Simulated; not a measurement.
# Ag2La2Sb4, PBE: a self-consistent calculation at fixed positions

Program: an electronic-structure code (development build), plane waves with its own PAW datasets. The cell is strained, with displaced atoms. It was generated, and needn't be a real material.

## Input

Lengths are in Å, energies in eV and positions fractional. Keys for the starting density, mixing and convergence are left out.

```yaml
crystal:
  lattice:
    - [4.333227, -0.000196, -0.001706]
    - [-0.000196, 4.332335, 0.001078]
    - [-0.004221, 0.002667, 10.698527]
  atoms:
    - { symbol: Ag, position: [0.733282, 0.258669, 0.022082] }
    - { symbol: Ag, position: [0.236738, 0.719557, 0.019053] }
    - { symbol: La, position: [0.237632, 0.206682, 0.757436] }
    - { symbol: La, position: [0.764196, 0.748216, 0.230541] }
    - { symbol: Sb, position: [0.238426, 0.214178, 0.327772] }
    - { symbol: Sb, position: [0.75588, 0.725488, 0.683859] }
    - { symbol: Sb, position: [0.771694, 0.254438, 0.5219] }
    - { symbol: Sb, position: [0.215515, 0.72801, 0.486458] }
kpoints:
  mp_grid: { grid: [4, 4, 2], shift: [0.0, 0.0, 0.5] }
magnetization:
  spin_polarized: false
scf:
  occupations: { method: fermi_dirac }
  lower_state_search: "off"
hamiltonian:
  pseudopotentials: { kind: paw }
  xc: pbe
basis:
  ecutwfc: 420
```

## Result

- Free energy: -53618.0098 eV per cell, -6702.2512 eV per atom (its zero depends on the PAW datasets)
- Energy extrapolated to zero smearing: -53617.9135 eV per cell
- Valence electrons: 120
- k-points at the start of the run: 16
- Spin: not polarised

Electrons near each atom are the smooth valence density's integral over a sphere (radii in Å: Ag 1.40, La 1.40, Sb 1.40). The spheres may overlap, only waves up to 11 Å⁻¹ are summed, and the values aren't ionic charges.

| Atom | Electrons |
|---|---|
| Ag 1 | 17.99 |
| Ag 2 | 17.99 |
| La 3 | 8.28 |
| La 4 | 8.29 |
| Sb 5 | 13.37 |
| Sb 6 | 13.40 |
| Sb 7 | 13.36 |
| Sb 8 | 13.34 |

Long-wave Fourier components of the smooth valence density, as its integral over the cell times exp(-iG·r), in electrons:

| h k l | d, Å | Re | Im |
|---|---|---|---|
| 0 0 1 | 10.698 | -2.68 | -3.47 |
| 0 0 2 | 5.349 | 25.6 | -9.81 |
| 1 0 0 | 4.333 | 5.99 | 0.16 |
| 0 1 0 | 4.332 | -3.17 | 0.03 |
| 1 0 -1 | 4.017 | 5.29 | 1.33 |
| 0 1 1 | 4.016 | -7.83 | -0.55 |
| 1 0 1 | 4.015 | -14.4 | 0.68 |
| 0 1 -1 | 4.015 | 3.32 | 2.44 |
| 0 0 3 | 3.566 | 24.4 | -11.7 |
| 1 0 -2 | 3.368 | -19.8 | -1.62 |
| 0 1 2 | 3.368 | 5.31 | 2.47 |
| 0 1 -2 | 3.366 | -17.9 | -4.87 |
| 1 0 2 | 3.366 | 22.9 | -0.89 |
| 1 -1 0 | 3.064 | -17.4 | -4.70 |

This state isn't known to be the ground state.
